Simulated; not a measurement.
# Ag6Te4Rb2, LDA with spin-orbit coupling: a self-consistent calculation at fixed positions

Program: an electronic-structure code (development build), plane waves with its own PAW datasets. The cell is strained, with displaced atoms. It was generated, and needn't be a real material.

## Input

Lengths are in Å, energies in eV and positions fractional. Keys for the starting density, mixing and convergence are left out.

```yaml
crystal:
  lattice:
    - [-4.2e-05, 4.545188, 0.00372]
    - [8.643463, -2.272673, 0.012921]
    - [3.519759, -0.006827, -8.275749]
  atoms:
    - { symbol: Ag, position: [0.765158, 0.395139, 0.556287] }
    - { symbol: Ag, position: [0.256296, 0.598077, 0.439211] }
    - { symbol: Te, position: [0.557087, 0.079327, 0.749774] }
    - { symbol: Te, position: [0.516931, 0.963313, 0.233474] }
    - { symbol: Te, position: [0.198686, 0.36946, 0.342183] }
    - { symbol: Te, position: [0.799494, 0.570949, 0.718582] }
    - { symbol: Ag, position: [0.066674, 0.121704, 0.583231] }
    - { symbol: Ag, position: [0.968735, 0.894202, 0.390335] }
    - { symbol: Rb, position: [0.142148, 0.284827, 0.966083] }
    - { symbol: Rb, position: [0.880112, 0.731785, 0.072775] }
    - { symbol: Ag, position: [0.571644, 0.170849, 0.381389] }
    - { symbol: Ag, position: [0.401051, 0.797121, 0.672734] }
kpoints:
  mp_grid: { grid: [4, 3, 2], shift: [0.5, 0.0, 0.0] }
magnetization:
  noncollinear: true
  spin_orbit: true
scf:
  occupations: { method: cold, width: 0.2867 }
hamiltonian:
  pseudopotentials: { kind: paw_fr }
  xc: lda
basis:
  ecutwfc: 420
```

## Result

- Free energy: -78426.1367 eV per cell, -6535.5114 eV per atom (its zero depends on the PAW datasets)
- Energy extrapolated to zero smearing: -78426.1367 eV per cell
- Valence electrons: 196
- k-points at the start of the run: 12
- Spin: spinor wavefunctions, with every site's spin moment under 0.01 μB

Electrons near each atom are the smooth valence density's integral over a sphere (radii in Å: Ag 1.40, Te 1.40, Rb 1.40). The spheres may overlap, only waves up to 11 Å⁻¹ are summed, and the values aren't ionic charges.

| Atom | Electrons |
|---|---|
| Ag 1 | 18.37 |
| Ag 2 | 18.23 |
| Te 3 | 14.28 |
| Te 4 | 14.27 |
| Te 5 | 14.44 |
| Te 6 | 14.20 |
| Ag 7 | 18.39 |
| Ag 8 | 18.11 |
| Rb 9 | 7.46 |
| Rb 10 | 7.44 |
| Ag 11 | 18.19 |
| Ag 12 | 17.97 |

Long-wave Fourier components of the smooth valence density, as its integral over the cell times exp(-iG·r), in electrons:

| h k l | d, Å | Re | Im |
|---|---|---|---|
| 0 0 1 | 8.282 | -78.8 | 1.21 |
| 0 1 0 | 7.960 | 13.3 | -8.48 |
| 0 1 1 | 7.345 | -1.59 | 1.88 |
| 0 1 -1 | 4.869 | 7.38 | 17.6 |
| 0 1 2 | 4.452 | -10.3 | -14.4 |
| 1 0 0 | 4.371 | -4.20 | -0.56 |
| 1 -1 0 | 4.370 | -24.4 | 1.16 |
| 0 2 1 | 4.301 | 14.0 | 0.99 |
| 0 0 2 | 4.141 | -5.03 | 6.68 |
| 1 -1 -1 | 4.051 | 0.95 | 7.64 |
| 1 0 1 | 4.046 | -19.3 | 1.89 |
| 0 2 0 | 3.980 | 5.18 | -5.11 |
| 1 0 -1 | 3.708 | 8.15 | 8.46 |
| 1 -1 1 | 3.703 | 19.9 | -9.34 |

This state isn't known to be the ground state.
